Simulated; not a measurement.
# LuTl3, a composed functional: a self-consistent calculation at fixed positions

Program: an electronic-structure code (development build), plane waves with its own PAW datasets. The cell is strained, with displaced atoms. It was generated, and needn't be a real material.

## Input

Lengths are in Å, energies in eV and positions fractional. Keys for the starting density, mixing and convergence are left out.

```yaml
crystal:
  lattice:
    - [4.678723, -0.020185, 0.016224]
    - [-0.020185, 4.69131, 0.022961]
    - [0.016224, 0.022961, 4.67548]
  atoms:
    - { symbol: Lu, position: [0.965089, 0.016112, 0.976021] }
    - { symbol: Tl, position: [0.999921, 0.37625, 0.454102] }
    - { symbol: Tl, position: [0.509589, 0.931212, 0.475055] }
    - { symbol: Tl, position: [0.481275, 0.508555, 0.081107] }
kpoints:
  mp_grid: { grid: [4, 4, 4], shift: [0.0, 0.0, 0.0] }
magnetization:
  spin_polarized: false
scf:
  occupations: { method: fermi_dirac }
  lower_state_search: "off"
hamiltonian:
  pseudopotentials: { kind: paw }
  xc:
    exchange: { pbe: { weight: 1.0, kappa: 1.26, mu: 0.1163 } }
    correlation: { pbe: { weight: 1.0, beta: 0.0445 } }
basis:
  ecutwfc: 420
```

## Result

- Free energy: -48467.6742 eV per cell, -12116.9186 eV per atom (its zero depends on the PAW datasets)
- Energy extrapolated to zero smearing: -48467.6504 eV per cell
- Valence electrons: 64
- k-points at the start of the run: 36
- Spin: not polarised

Electrons near each atom are the smooth valence density's integral over a sphere (radii in Å: Lu 1.40, Tl 1.40). The spheres may overlap, only waves up to 11 Å⁻¹ are summed, and the values aren't ionic charges.

| Atom | Electrons |
|---|---|
| Lu 1 | 22.83 |
| Tl 2 | 11.46 |
| Tl 3 | 11.42 |
| Tl 4 | 11.42 |

Long-wave Fourier components of the smooth valence density, as its integral over the cell times exp(-iG·r), in electrons:

| h k l | d, Å | Re | Im |
|---|---|---|---|
| 0 1 0 | 4.691 | 12.9 | -4.40 |
| 1 0 0 | 4.678 | 10.6 | 3.99 |
| 0 0 1 | 4.675 | 10.1 | -5.90 |
| 0 1 1 | 3.328 | 8.89 | 7.35 |
| 1 -1 0 | 3.327 | 12.5 | 16.1 |
| 1 0 1 | 3.319 | 10.0 | 8.01 |
| 1 1 0 | 3.298 | 12.9 | -5.52 |
| 1 0 -1 | 3.296 | 11.9 | -2.66 |
| 0 1 -1 | 3.295 | 9.97 | -6.35 |
| 1 -1 -1 | 2.713 | 28.4 | -2.44 |
| 1 1 1 | 2.710 | 29.2 | 10.0 |
| 1 -1 1 | 2.708 | 31.2 | 0.40 |
| 1 1 -1 | 2.680 | 32.2 | 6.86 |
| 0 2 0 | 2.345 | 22.4 | 5.31 |

This state isn't known to be the ground state.
